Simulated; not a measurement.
# CrCaF6, PBE: a self-consistent calculation at fixed positions

Program: an electronic-structure code (development build), plane waves with its own PAW datasets. The cell is disordered. It was generated, and needn't be a real material.

## Input

Lengths are in Å, energies in eV and positions fractional. Keys for the starting density, mixing and convergence are left out.

```yaml
crystal:
  lattice:
    - [5.343593, 0.253513, -0.314837]
    - [-0.083288, 6.193621, -0.316701]
    - [-0.28921, -0.749742, 3.768072]
  atoms:
    - { symbol: Cr, position: [0.77866, 0.712649, 0.903639] }
    - { symbol: Ca, position: [0.318271, 0.9469, 0.418644] }
    - { symbol: F, position: [0.919668, 0.087917, 0.827577] }
    - { symbol: F, position: [0.998806, 0.349254, 0.669148] }
    - { symbol: F, position: [0.486372, 0.499455, 0.276384] }
    - { symbol: F, position: [0.820415, 0.118619, 0.30068] }
    - { symbol: F, position: [0.049464, 0.514395, 0.32337] }
    - { symbol: F, position: [0.235013, 0.277871, 0.040979] }
kpoints:
  mp_grid: { grid: [4, 3, 5], shift: [0.5, 0.0, 0.5] }
magnetization:
  spin_polarized: false
scf:
  occupations: { method: fermi_dirac }
  lower_state_search: "off"
hamiltonian:
  pseudopotentials: { kind: paw }
  xc: pbe
basis:
  ecutwfc: 420
```

## Result

- Free energy: -10030.2679 eV per cell, -1253.7835 eV per atom (its zero depends on the PAW datasets)
- Energy extrapolated to zero smearing: -10030.0307 eV per cell
- Valence electrons: 66
- k-points at the start of the run: 30
- Spin: not polarised

Electrons near each atom are the smooth valence density's integral over a sphere (radii in Å: Cr 1.40, Ca 1.40, F 0.96). The spheres may overlap, only waves up to 11 Å⁻¹ are summed, and the values aren't ionic charges.

| Atom | Electrons |
|---|---|
| Cr 1 | 12.43 |
| Ca 2 | 8.18 |
| F 3 | 6.53 |
| F 4 | 6.50 |
| F 5 | 6.52 |
| F 6 | 6.52 |
| F 7 | 6.52 |
| F 8 | 6.53 |

Long-wave Fourier components of the smooth valence density, as its integral over the cell times exp(-iG·r), in electrons:

| h k l | d, Å | Re | Im |
|---|---|---|---|
| 0 1 0 | 6.016 | -3.05 | -4.79 |
| 1 0 0 | 5.305 | 14.1 | 4.74 |
| 1 1 0 | 3.984 | -8.62 | -6.66 |
| 1 -1 0 | 3.974 | 8.81 | 10.3 |
| 0 0 1 | 3.702 | 3.06 | -5.31 |
| 0 1 -1 | 3.558 | 0.73 | -1.82 |
| 1 0 -1 | 3.252 | 10.4 | -2.12 |
| 1 1 -1 | 3.155 | -15.0 | 12.8 |
| 0 2 0 | 3.008 | 3.00 | -5.09 |
| 0 1 1 | 2.861 | -3.63 | 6.36 |
| 1 0 1 | 2.858 | -7.05 | 16.0 |
| 1 -1 1 | 2.788 | 18.1 | 5.29 |
| 0 2 -1 | 2.670 | -14.0 | 7.56 |
| 2 0 0 | 2.652 | -2.68 | 12.0 |

This state isn't known to be the ground state.
